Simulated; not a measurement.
# F6KAgCs2, PBE0: a self-consistent calculation at fixed positions

Program: an electronic-structure code (development build), plane waves with its own PAW datasets. The cell is strained, with displaced atoms. It was generated, and needn't be a real material.

## Input

Lengths are in Å, energies in eV and positions fractional. Keys for the starting density, mixing and convergence are left out.

```yaml
crystal:
  lattice:
    - [0.000947, 4.552649, 4.559373]
    - [4.557538, 0.003183, 4.557137]
    - [4.556552, 4.549427, 0.004169]
  atoms:
    - { symbol: F, position: [0.763068, 0.277971, 0.219057] }
    - { symbol: F, position: [0.221911, 0.806646, 0.205973] }
    - { symbol: F, position: [0.227236, 0.808276, 0.758081] }
    - { symbol: F, position: [0.783271, 0.244036, 0.790073] }
    - { symbol: F, position: [0.257713, 0.205819, 0.796613] }
    - { symbol: F, position: [0.79885, 0.74902, 0.236276] }
    - { symbol: K, position: [0.560432, 0.480408, 0.474205] }
    - { symbol: Ag, position: [0.976553, 0.99987, 0.011396] }
    - { symbol: Cs, position: [0.274522, 0.241327, 0.225831] }
    - { symbol: Cs, position: [0.726172, 0.762275, 0.764102] }
kpoints:
  mp_grid: { grid: [2, 2, 2], shift: [0, 0, 0] }
magnetization:
  spin_polarized: false
scf:
  occupations: { method: gaussian, width: 0.0305 }
hamiltonian:
  pseudopotentials: { kind: paw }
  xc: pbe0
basis:
  ecutwfc: 420
```

## Result

The hybrid ran on the mesh above. Its free energy and density were then corrected to a 4×4×4 mesh, by adding the change that a PBE run showed between the two meshes.

- Free energy: -25333.4849 eV per cell, -2533.3485 eV per atom (its zero depends on the PAW datasets)
- Valence electrons: 88
- k-points at the start of the run: 8
- Spin: not polarised

Electrons near each atom are the smooth valence density's integral over a sphere (radii in Å: F 0.96, K 1.40, Ag 1.40, Cs 1.40). The spheres may overlap, only waves up to 11 Å⁻¹ are summed, and the values aren't ionic charges.

| Atom | Electrons |
|---|---|
| F 1 | 6.75 |
| F 2 | 6.66 |
| F 3 | 6.73 |
| F 4 | 6.72 |
| F 5 | 6.70 |
| F 6 | 6.76 |
| K 7 | 8.05 |
| Ag 8 | 18.36 |
| Cs 9 | 6.70 |
| Cs 10 | 6.70 |

Long-wave Fourier components of the smooth valence density, as the integral over the cell of the density times exp(-iG·r), in electrons:

| h k l | d, Å | Re | Im |
|---|---|---|---|
| 1 1 1 | 5.262 | 14.2 | 0.88 |
| 1 0 0 | 5.260 | 13.1 | 4.62 |
| 0 1 0 | 5.257 | 15.3 | -1.40 |
| 0 0 1 | 5.255 | 18.0 | -2.31 |
| 0 1 1 | 4.557 | 24.2 | 1.70 |
| 1 1 0 | 4.556 | 23.6 | -4.16 |
| 1 0 1 | 4.549 | 25.1 | -2.82 |
| 1 2 1 | 3.223 | 14.4 | 2.38 |
| 2 1 1 | 3.222 | 15.0 | 4.26 |
| 1 0 -1 | 3.221 | 13.1 | 0.79 |
| 1 -1 0 | 3.220 | 14.0 | -9.12 |
| 1 1 2 | 3.219 | 15.3 | 0.53 |
| 0 1 -1 | 3.217 | 15.5 | -4.37 |
| 2 2 1 | 2.748 | 6.54 | 3.57 |

This state isn't known to be the ground state.
